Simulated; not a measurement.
# Cu4La4Mg2, PBE: a self-consistent calculation at fixed positions

Program: an electronic-structure code (development build), plane waves with its own PAW datasets. The cell is strained, with displaced atoms. It was generated, and needn't be a real material.

## Input

Lengths are in Å, energies in eV and positions fractional. Keys for the starting density, mixing and convergence are left out.

```yaml
crystal:
  lattice:
    - [8.019367, -0.034886, -0.020356]
    - [-0.034886, 8.179226, -0.0199]
    - [-0.010185, -0.009956, 3.947239]
  atoms:
    - { symbol: Cu, position: [0.37455, 0.881905, 0.987552] }
    - { symbol: Cu, position: [0.120113, 0.374471, 0.003253] }
    - { symbol: Cu, position: [0.615924, 0.121454, 0.016843] }
    - { symbol: Cu, position: [0.890699, 0.615285, 0.997542] }
    - { symbol: La, position: [0.171181, 0.668885, 0.518133] }
    - { symbol: La, position: [0.324992, 0.172402, 0.49261] }
    - { symbol: La, position: [0.827739, 0.328626, 0.520989] }
    - { symbol: La, position: [0.673499, 0.831942, 0.496952] }
    - { symbol: Mg, position: [0.005624, 0.999647, 0.010068] }
    - { symbol: Mg, position: [0.493308, 0.503488, 0.990243] }
kpoints:
  mp_grid: { grid: [3, 3, 5], shift: [0.5, 0.5, 0.5] }
magnetization:
  spin_polarized: false
scf:
  occupations: { method: fermi_dirac, width: 0.0351 }
  lower_state_search: "off"
hamiltonian:
  pseudopotentials: { kind: paw }
  xc: pbe
basis:
  ecutwfc: 420
```

## Result

- Free energy: -55350.4859 eV per cell, -5535.0486 eV per atom (its zero depends on the PAW datasets)
- Energy extrapolated to zero smearing: -55350.4535 eV per cell
- Valence electrons: 140
- k-points at the start of the run: 23
- Spin: not polarised

Electrons near each atom are the smooth valence density's integral over a sphere (radii in Å: Cu 1.40, La 1.40, Mg 1.40). The spheres may overlap, only waves up to 11 Å⁻¹ are summed, and the values aren't ionic charges.

| Atom | Electrons |
|---|---|
| Cu 1 | 18.40 |
| Cu 2 | 18.43 |
| Cu 3 | 18.40 |
| Cu 4 | 18.42 |
| La 5 | 8.23 |
| La 6 | 8.23 |
| La 7 | 8.22 |
| La 8 | 8.20 |
| Mg 9 | 8.83 |
| Mg 10 | 8.82 |

Long-wave Fourier components of the smooth valence density, as its integral over the cell times exp(-iG·r), in electrons:

| h k l | d, Å | Re | Im |
|---|---|---|---|
| 0 1 0 | 8.179 | 0.10 | -1.11 |
| 1 0 0 | 8.019 | 1.19 | -2.47 |
| 1 -1 0 | 5.751 | -27.8 | -0.74 |
| 1 1 0 | 5.702 | -26.7 | 0.15 |
| 0 2 0 | 4.090 | 7.06 | -0.18 |
| 2 0 0 | 4.010 | 8.42 | -0.18 |
| 0 0 1 | 3.947 | 57.1 | 0.53 |
| 1 -2 0 | 3.656 | -26.7 | 0.05 |
| 1 2 0 | 3.630 | 26.4 | 0.56 |
| 2 -1 0 | 3.612 | 25.8 | -1.86 |
| 2 1 0 | 3.588 | -29.6 | -0.98 |
| 0 1 -1 | 3.562 | 2.40 | 1.30 |
| 1 0 -1 | 3.549 | -0.62 | -2.20 |
| 0 1 1 | 3.548 | -2.43 | -2.63 |

This state isn't known to be the ground state.
